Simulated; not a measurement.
# F2LuPt2, PBE: a self-consistent calculation at fixed positions

Program: an electronic-structure code (development build), plane waves with its own PAW datasets. The cell is a known structure type with other elements put in, at an estimated volume, with no exact symmetry. It was generated, and needn't be a real material.

## Input

Lengths are in Å, energies in eV and positions fractional. Keys for the starting density, mixing and convergence are left out.

```yaml
crystal:
  lattice:
    - [-0.01000969, 3.91795783, 0.0160454]
    - [3.88357568, -0.01000969, 0.01794677]
    - [1.91500526, 1.93450402, -4.82881093]
  atoms:
    - { symbol: F, position: [0.368751, 0.380521, 0.264192] }
    - { symbol: F, position: [0.649627, 0.645145, 0.71978] }
    - { symbol: Lu, position: [0.980098, 0.005033, 0.99929] }
    - { symbol: Pt, position: [0.784133, 0.26363, 0.489865] }
    - { symbol: Pt, position: [0.208338, 0.754203, 0.499291] }
kpoints:
  mp_grid: { grid: [5, 5, 4], shift: [0.0, 0.0, 0.0] }
magnetization:
  spin_polarized: false
scf:
  occupations: { method: fermi_dirac }
hamiltonian:
  pseudopotentials: { kind: paw }
  xc: pbe
basis:
  ecutwfc: 420
```

## Result

- Free energy: -41390.9136 eV per cell, -8278.1827 eV per atom (its zero depends on the PAW datasets)
- Energy extrapolated to zero smearing: -41390.8653 eV per cell
- Valence electrons: 75
- k-points at the start of the run: 51
- Spin: not polarised

Electrons near each atom are the smooth valence density's integral over a sphere (radii in Å: F 0.96, Lu 1.40, Pt 1.40). The spheres may overlap, only waves up to 11 Å⁻¹ are summed, and the values aren't ionic charges.

| Atom | Electrons |
|---|---|
| F 1 | 6.73 |
| F 2 | 6.76 |
| Lu 3 | 22.70 |
| Pt 4 | 17.16 |
| Pt 5 | 17.18 |

Long-wave Fourier components of the smooth valence density, as its integral over the cell times exp(-iG·r), in electrons:

| h k l | d, Å | Re | Im |
|---|---|---|---|
| 0 0 1 | 4.846 | -10.1 | -1.01 |
| 1 0 0 | 3.643 | 17.3 | 2.93 |
| 1 0 1 | 3.622 | 5.60 | 2.20 |
| 0 1 0 | 3.616 | 10.3 | 0.07 |
| 0 1 1 | 3.593 | 11.3 | -0.28 |
| 1 -1 0 | 2.765 | 6.96 | 1.25 |
| 1 1 1 | 2.751 | 7.15 | 0.68 |
| 1 0 -1 | 2.502 | 18.3 | 1.01 |
| 0 1 -1 | 2.495 | 23.9 | -1.65 |
| 1 0 2 | 2.482 | 25.8 | 2.65 |
| 0 1 2 | 2.472 | 23.5 | -0.17 |
| 0 0 2 | 2.423 | 22.5 | 0.36 |
| 1 1 0 | 2.405 | 29.9 | 1.02 |
| 1 -1 1 | 2.402 | 30.4 | 4.22 |

This state isn't known to be the ground state.
